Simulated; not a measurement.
# Ca2P2Cu2, PBE: a self-consistent calculation at fixed positions

Program: an electronic-structure code (development build), plane waves with its own PAW datasets. The cell is a known structure type with other elements put in, then strained and with its atoms displaced. It was generated, and needn't be a real material.

## Input

Lengths are in Å, energies in eV and positions fractional. Keys for the starting density, mixing and convergence are left out.

```yaml
crystal:
  lattice:
    - [4.280391, 0.026883, 0.029456]
    - [-2.116914, 3.525151, -0.063768]
    - [0.053908, -0.103635, 8.046442]
  atoms:
    - { symbol: Ca, position: [0.004926, 0.036605, 0.012399] }
    - { symbol: Ca, position: [0.042943, 0.979755, 0.511846] }
    - { symbol: P, position: [0.366013, 0.687226, 0.765301] }
    - { symbol: P, position: [0.664606, 0.329179, 0.240299] }
    - { symbol: Cu, position: [0.351074, 0.642422, 0.262105] }
    - { symbol: Cu, position: [0.652423, 0.357491, 0.737154] }
kpoints:
  mp_grid: { grid: [5, 5, 3], shift: [0.0, 0.5, 0.0] }
magnetization:
  spin_polarized: false
scf:
  occupations: { method: fermi_dirac }
  lower_state_search: "off"
hamiltonian:
  pseudopotentials: { kind: paw }
  xc: pbe
basis:
  ecutwfc: 420
```

## Result

- Free energy: -18400.1489 eV per cell, -3066.6915 eV per atom (its zero depends on the PAW datasets)
- Energy extrapolated to zero smearing: -18400.1451 eV per cell
- Valence electrons: 68
- k-points at the start of the run: 38
- Spin: not polarised

Electrons near each atom are the smooth valence density's integral over a sphere (radii in Å: Ca 1.40, P 1.39, Cu 1.40). The spheres may overlap, only waves up to 11 Å⁻¹ are summed, and the values aren't ionic charges.

| Atom | Electrons |
|---|---|
| Ca 1 | 8.43 |
| Ca 2 | 8.42 |
| P 3 | 4.55 |
| P 4 | 4.54 |
| Cu 5 | 18.60 |
| Cu 6 | 18.63 |

Long-wave Fourier components of the smooth valence density, as the integral over the cell of the density times exp(-iG·r), in electrons:

| h k l | d, Å | Re | Im |
|---|---|---|---|
| 0 0 1 | 8.044 | -2.16 | -0.05 |
| 0 0 2 | 4.022 | -24.2 | -2.08 |
| 1 0 0 | 3.683 | -8.77 | -1.44 |
| 1 -1 0 | 3.641 | 1.47 | -1.02 |
| 0 1 0 | 3.537 | -9.13 | -0.55 |
| 1 0 -1 | 3.352 | 22.3 | 1.44 |
| 1 -1 1 | 3.349 | 26.4 | 3.54 |
| 1 0 1 | 3.346 | -19.5 | 1.21 |
| 1 -1 -1 | 3.285 | -24.7 | 3.86 |
| 0 1 -1 | 3.271 | -18.2 | -2.20 |
| 0 1 1 | 3.207 | 20.6 | -1.78 |
| 1 -1 2 | 2.734 | 13.6 | -2.54 |
| 1 0 -2 | 2.719 | 23.9 | -0.24 |
| 1 0 2 | 2.713 | 31.1 | -3.40 |

This state isn't known to be the ground state.
